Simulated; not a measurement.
# LiPtRu2, PBE: a self-consistent calculation at fixed positions

Program: an electronic-structure code (development build), plane waves with its own PAW datasets. The cell is a known structure type with other elements put in, then strained and with its atoms displaced. It was generated, and needn't be a real material.

## Input

Lengths are in Å, energies in eV and positions fractional. Keys for the starting density, mixing and convergence are left out.

```yaml
crystal:
  lattice:
    - [-0.06096, 2.828972, 2.958635]
    - [2.896242, -0.128523, 3.026198]
    - [2.799557, 2.799851, -0.031838]
  atoms:
    - { symbol: Li, position: [0.004962, 0.991709, 0.014521] }
    - { symbol: Pt, position: [0.536565, 0.475882, 0.49646] }
    - { symbol: Ru, position: [0.252562, 0.22111, 0.282597] }
    - { symbol: Ru, position: [0.763308, 0.765741, 0.733132] }
kpoints:
  mp_grid: { grid: [5, 5, 5], shift: [0.5, 0.0, 0.5] }
magnetization:
  spin_polarized: false
scf:
  occupations: { method: fermi_dirac }
  lower_state_search: "off"
hamiltonian:
  pseudopotentials: { kind: paw }
  xc: pbe
basis:
  ecutwfc: 420
```

## Result

- Free energy: -24483.3566 eV per cell, -6120.8391 eV per atom (its zero depends on the PAW datasets)
- Energy extrapolated to zero smearing: -24483.2909 eV per cell
- Valence electrons: 53
- k-points at the start of the run: 63
- Spin: not polarised

Electrons near each atom are the smooth valence density's integral over a sphere (radii in Å: Li 1.40, Pt 1.40, Ru 1.40). The spheres may overlap, only waves up to 11 Å⁻¹ are summed, and the values aren't ionic charges.

| Atom | Electrons |
|---|---|
| Li 1 | 3.80 |
| Pt 2 | 17.57 |
| Ru 3 | 15.46 |
| Ru 4 | 15.45 |

Long-wave Fourier components of the smooth valence density, as its integral over the cell times exp(-iG·r), in electrons:

| h k l | d, Å | Re | Im |
|---|---|---|---|
| 0 1 0 | 3.485 | -6.92 | -1.61 |
| 1 0 0 | 3.382 | -8.86 | 2.62 |
| 0 0 1 | 3.331 | -13.0 | -0.29 |
| 1 1 1 | 3.284 | -10.0 | 0.53 |
| 1 1 0 | 3.007 | -6.32 | -0.65 |
| 0 1 1 | 2.875 | -6.44 | 1.88 |
| 1 0 1 | 2.874 | -6.30 | -0.55 |
| 0 1 -1 | 2.113 | 20.4 | 2.20 |
| 1 -1 0 | 2.090 | 20.1 | -3.79 |
| 1 2 1 | 2.089 | 20.5 | 0.42 |
| 1 0 -1 | 2.067 | 19.9 | -1.59 |
| 2 1 1 | 2.044 | 19.6 | -3.29 |
| 1 1 2 | 1.980 | 18.8 | -1.64 |
| 1 2 0 | 1.831 | -6.94 | -0.39 |

This state isn't known to be the ground state.
